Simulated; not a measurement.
# NO2H3, r2SCAN: a self-consistent calculation at fixed positions

Program: an electronic-structure code (development build), plane waves with its own PAW datasets. The system is an isolated atom, molecule or cluster in a periodic box.

## Input

Lengths are in Å, energies in eV and positions fractional. Keys for the starting density, mixing and convergence are left out.

```yaml
crystal:
  lattice:
    - [9.324136, 0.0, 0.0]
    - [0.0, 9.964092, 0.0]
    - [0.0, 0.0, 11.282152]
  atoms:
    - { symbol: "N", position: [0.537403833, 0.461541513, 0.600298941] }
    - { symbol: O, position: [0.561544925, 0.479396959, 0.483410747] }
    - { symbol: O, position: [0.457031553, 0.551702554, 0.437075465] }
    - { symbol: H, position: [0.524046229, 0.553202399, 0.637638775] }
    - { symbol: H, position: [0.438455075, 0.410294743, 0.609470277] }
    - { symbol: H, position: [0.492861427, 0.589705257, 0.362361225] }
kpoints:
  mp_grid: { grid: [1, 1, 1], shift: [0.0, 0.0, 0.0] }
magnetization:
  spin_polarized: false
scf:
  occupations: { method: fermi_dirac, width: 0.0133 }
  lower_state_search: "off"
hamiltonian:
  pseudopotentials: { kind: paw }
  xc: r2scan
basis:
  ecutwfc: 500
```

## Result

- Free energy: -1564.4267 eV per cell, -260.7378 eV per atom (its zero depends on the PAW datasets)
- Energy extrapolated to zero smearing: -1564.4267 eV per cell
- Valence electrons: 20
- k-points at the start of the run: 1
- Spin: not polarised

Electrons near each atom are the smooth valence density's integral over a sphere (radii in Å: N 1.02, O 0.95, H 0.66). The spheres may overlap, only waves up to 11 Å⁻¹ are summed, and the values aren't ionic charges.

| Atom | Electrons |
|---|---|
| N 1 | 5.60 |
| O 2 | 6.14 |
| O 3 | 6.07 |
| H 4 | 0.98 |
| H 5 | 0.90 |
| H 6 | 1.01 |

Long-wave Fourier components of the smooth valence density, as its integral over the cell times exp(-iG·r), in electrons:

| h k l | d, Å | Re | Im |
|---|---|---|---|
| 0 0 1 | 11.282 | -17.2 | 0.62 |
| 0 1 0 | 9.964 | -18.5 | 0.13 |
| 1 0 0 | 9.324 | -18.3 | 1.59 |
| 0 1 1 | 7.468 | 17.7 | -0.72 |
| 0 1 -1 | 7.468 | 14.3 | 0.44 |
| 1 0 1 | 7.187 | 14.7 | -2.02 |
| 1 0 -1 | 7.187 | 16.8 | -0.88 |
| 1 1 0 | 6.808 | 17.8 | -1.77 |
| 1 -1 0 | 6.808 | 15.9 | -1.40 |
| 1 1 1 | 5.829 | -16.0 | 2.02 |
| 1 1 -1 | 5.829 | -14.8 | 1.25 |
| 1 -1 1 | 5.829 | -11.2 | 1.96 |
| 1 -1 -1 | 5.829 | -16.2 | 0.57 |
| 0 0 2 | 5.641 | 10.6 | -0.01 |

This state isn't known to be the ground state.
